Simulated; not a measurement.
# Cu4Np4Se8, r2SCAN +U: a self-consistent calculation at fixed positions

Program: an electronic-structure code (development build), plane waves with its own PAW datasets. The cell matches entry 2221217 of the Crystallography Open Database, at 1.036 times its volume per atom.

## Input

Lengths are in Å, energies in eV and positions fractional. Keys for the starting density, mixing and convergence are left out.

```yaml
crystal:
  lattice:
    - [6.757954, 0.0, 0.0]
    - [0.0, 7.525655, 0.0]
    - [-0.895665, 0.0, 7.133953]
  atoms:
    - { symbol: Cu, position: [0.07, 0.66155, 0.04945] }
    - { symbol: Cu, position: [0.93, 0.16155, 0.45055] }
    - { symbol: Cu, position: [0.93, 0.33845, 0.95055] }
    - { symbol: Cu, position: [0.07, 0.83845, 0.54945] }
    - { symbol: Np, position: [0.30684, 0.04823, 0.19759] }
    - { symbol: Np, position: [0.69316, 0.54823, 0.30241] }
    - { symbol: Np, position: [0.69316, 0.95177, 0.80241] }
    - { symbol: Np, position: [0.30684, 0.45177, 0.69759] }
    - { symbol: Se, position: [0.09977, 0.39107, 0.28075] }
    - { symbol: Se, position: [0.90023, 0.89107, 0.21925] }
    - { symbol: Se, position: [0.90023, 0.60893, 0.71925] }
    - { symbol: Se, position: [0.09977, 0.10893, 0.78075] }
    - { symbol: Se, position: [0.58173, 0.27585, 0.00026] }
    - { symbol: Se, position: [0.41827, 0.77585, 0.49974] }
    - { symbol: Se, position: [0.41827, 0.72415, 0.99974] }
    - { symbol: Se, position: [0.58173, 0.22415, 0.50026] }
kpoints:
  mp_grid: { grid: [3, 3, 3], shift: [0.0, 0.5, 0.0] }
magnetization:
  spin_polarized: false
scf:
  occupations: { method: methfessel_paxton, width: 0.0843 }
hamiltonian:
  pseudopotentials: { kind: paw }
  xc: r2scan
  hubbard:
    projectors: all-electron-ortho-atomic
    sites:
      - { species: Cu, l: d, u_eff: 3.24 }
      - { species: Np, l: f, u_eff: 5.59 }
basis:
  ecutwfc: 500
```

## Result

- Free energy: -128641.4651 eV per cell, -8040.0916 eV per atom (its zero depends on the PAW datasets)
- Energy extrapolated to zero smearing: -128641.4651 eV per cell
- Valence electrons: 264
- k-points at the start of the run: 10
- Spin: not polarised

Electrons near each atom are the smooth valence density's integral over a sphere (radii in Å: Cu 1.40, Np 1.40, Se 1.40). The spheres may overlap, only waves up to 11 Å⁻¹ are summed, and the values aren't ionic charges.

| Atom | Electrons |
|---|---|
| Cu 1 | 18.54 |
| Cu 2 | 18.54 |
| Cu 3 | 18.54 |
| Cu 4 | 18.54 |
| Np 5 | 11.94 |
| Np 6 | 11.94 |
| Np 7 | 11.94 |
| Np 8 | 11.94 |
| Se 9 | 15.20 |
| Se 10 | 15.20 |
| Se 11 | 15.20 |
| Se 12 | 15.20 |
| Se 13 | 15.24 |
| Se 14 | 15.24 |
| Se 15 | 15.24 |
| Se 16 | 15.24 |

Eigenvalues of the Hubbard occupation matrices (for one spin):

- Cu 1 3d: 0.98 0.98 0.99 0.99 0.99
- Cu 2 3d: 0.98 0.98 0.99 0.99 0.99
- Cu 3 3d: 0.98 0.98 0.99 0.99 0.99
- Cu 4 3d: 0.98 0.98 0.99 0.99 0.99
- Np 5 5f: 0.01 0.01 0.01 0.01 0.03 0.99 0.99
- Np 6 5f: 0.01 0.01 0.01 0.01 0.03 0.99 0.99
- Np 7 5f: 0.01 0.01 0.01 0.01 0.03 0.99 0.99
- Np 8 5f: 0.01 0.01 0.01 0.01 0.03 0.99 0.99

Long-wave Fourier components of the smooth valence density, as the integral over the cell of the density times exp(-iG·r), in electrons:

| h k l | d, Å | Re | Im |
|---|---|---|---|
| 1 0 0 | 6.705 | 43.9 | 0.00 |
| 0 1 1 | 5.177 | -21.9 | 0.00 |
| 0 1 -1 | 5.177 | -21.9 | 0.00 |
| 1 1 0 | 5.006 | 19.3 | 0.00 |
| 1 -1 0 | 5.006 | -19.3 | 0.00 |
| 1 1 -1 | 4.290 | -16.0 | 0.00 |
| 1 -1 -1 | 4.290 | -16.0 | 0.00 |
| 1 1 1 | 3.930 | -22.8 | 0.00 |
| 1 -1 1 | 3.930 | -22.8 | 0.00 |
| 0 2 0 | 3.763 | -37.6 | 0.00 |
| 0 0 2 | 3.567 | 29.0 | 0.00 |
| 2 0 0 | 3.353 | 55.2 | 0.00 |
| 0 2 1 | 3.328 | 12.0 | 0.00 |
| 0 2 -1 | 3.328 | -12.0 | 0.00 |

This state isn't known to be the ground state.
